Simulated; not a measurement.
# Al2HgS4, r2SCANh: a self-consistent calculation at fixed positions

Program: an electronic-structure code (development build), plane waves with its own PAW datasets. The cell matches entry 1537365 of the Crystallography Open Database, at 1.009 times its volume per atom.

## Input

Lengths are in Å, energies in eV and positions fractional. Keys for the starting density, mixing and convergence are left out.

```yaml
crystal:
  lattice:
    - [0.0, 5.50459, 0.0]
    - [5.50459, 0.0, 0.0]
    - [2.752295, 2.752295, -5.145507]
  atoms:
    - { symbol: Al, position: [0.5, 0.5, 0.0] }
    - { symbol: Hg, position: [0.0, 0.0, 0.0] }
    - { symbol: Al, position: [0.75, 0.25, 0.5] }
    - { symbol: S, position: [0.397, 0.417, 0.726] }
    - { symbol: S, position: [0.583, 0.123, 0.274] }
    - { symbol: S, position: [0.877, 0.857, 0.726] }
    - { symbol: S, position: [0.143, 0.603, 0.274] }
kpoints:
  mp_grid: { grid: [2, 2, 2], shift: [0, 0, 0] }
magnetization:
  spin_polarized: false
scf:
  occupations: { method: fermi_dirac }
hamiltonian:
  pseudopotentials: { kind: paw }
  xc: r2scanh
basis:
  ecutwfc: 500
```

## Result

The hybrid ran on the mesh above. Its free energy and density were then corrected to a 4×4×4 mesh, by adding the change that an r2SCAN run showed between the two meshes.

- Free energy: -18537.1087 eV per cell, -2648.1584 eV per atom (its zero depends on the PAW datasets)
- Valence electrons: 50
- k-points at the start of the run: 4
- Spin: not polarised

Electrons near each atom are the smooth valence density's integral over a sphere (radii in Å: Al 1.40, Hg 1.40, S 1.32). The spheres may overlap, only waves up to 11 Å⁻¹ are summed, and the values aren't ionic charges.

| Atom | Electrons |
|---|---|
| Al 1 | 2.40 |
| Hg 2 | 18.62 |
| Al 3 | 2.19 |
| S 4 | 5.43 |
| S 5 | 5.43 |
| S 6 | 5.43 |
| S 7 | 5.43 |

Long-wave Fourier components of the smooth valence density, as its integral over the cell times exp(-iG·r), in electrons:

| h k l | d, Å | Re | Im |
|---|---|---|---|
| 0 0 1 | 5.146 | 13.9 | 0.00 |
| 0 1 0 | 4.854 | 13.5 | -0.56 |
| 1 0 0 | 4.854 | 13.5 | 0.56 |
| 0 1 1 | 4.854 | 13.5 | 0.56 |
| 1 0 1 | 4.854 | 13.5 | -0.56 |
| 1 1 1 | 3.892 | 15.0 | 0.00 |
| 1 -1 0 | 3.892 | 15.0 | 0.00 |
| 1 1 0 | 3.104 | 13.8 | 11.0 |
| 1 1 2 | 3.104 | 13.8 | -11.0 |
| 1 -1 1 | 3.104 | 13.8 | 11.0 |
| 1 -1 -1 | 3.104 | 13.8 | -11.0 |
| 0 1 2 | 2.911 | 12.9 | -0.56 |
| 0 1 -1 | 2.911 | 12.9 | 0.56 |
| 1 0 2 | 2.911 | 12.9 | 0.56 |

This state isn't known to be the ground state.
